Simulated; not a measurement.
# LaTe, PBE: a self-consistent calculation at fixed positions

Program: an electronic-structure code (development build), plane waves with its own PAW datasets. The cell is a known structure type with other elements put in, at an estimated volume. It was generated, and needn't be a real material.

## Input

Lengths are in Å, energies in eV and positions fractional. Keys for the starting density, mixing and convergence are left out.

```yaml
crystal:
  lattice:
    - [0.0, 3.158295, 3.158295]
    - [3.158295, 0.0, 3.158295]
    - [3.158295, 3.158295, 0.0]
  atoms:
    - { symbol: La, position: [0.0, 0.0, 0.0] }
    - { symbol: Te, position: [0.5, 0.5, 0.5] }
kpoints:
  mp_grid: { grid: [5, 5, 5], shift: [0.0, 0.0, 0.0] }
magnetization:
  spin_polarized: false
scf:
  occupations: { method: methfessel_paxton, width: 0.0409 }
  lower_state_search: "off"
hamiltonian:
  pseudopotentials: { kind: paw }
  xc: pbe
basis:
  ecutwfc: 420
```

## Result

- Free energy: -13233.1567 eV per cell, -6616.5784 eV per atom (its zero depends on the PAW datasets)
- Energy extrapolated to zero smearing: -13233.1563 eV per cell
- Valence electrons: 27
- k-points at the start of the run: 10
- Spin: not polarised

Electrons near each atom are the smooth valence density's integral over a sphere (radii in Å: La 1.40, Te 1.40). The spheres may overlap, only waves up to 11 Å⁻¹ are summed, and the values aren't ionic charges.

| Atom | Electrons |
|---|---|
| La 1 | 8.25 |
| Te 2 | 14.31 |

Long-wave Fourier components of the smooth valence density, as its integral over the cell times exp(-iG·r), in electrons:

| h k l | d, Å | Re | Im |
|---|---|---|---|
| 0 0 1 | 3.647 | -5.65 | 0.00 |
| 0 1 0 | 3.647 | -5.65 | 0.00 |
| 1 0 0 | 3.647 | -5.65 | 0.00 |
| 1 1 1 | 3.647 | -5.65 | 0.00 |
| 0 1 1 | 3.158 | 14.1 | 0.00 |
| 1 0 1 | 3.158 | 14.1 | 0.00 |
| 1 1 0 | 3.158 | 14.1 | 0.00 |
| 0 1 -1 | 2.233 | 8.95 | 0.00 |
| 1 0 -1 | 2.233 | 8.95 | 0.00 |
| 1 1 2 | 2.233 | 8.95 | 0.00 |
| 1 2 1 | 2.233 | 8.95 | 0.00 |
| 1 -1 0 | 2.233 | 8.95 | 0.00 |
| 2 1 1 | 2.233 | 8.95 | 0.00 |
| 0 1 2 | 1.905 | -4.36 | 0.00 |

This state isn't known to be the ground state.
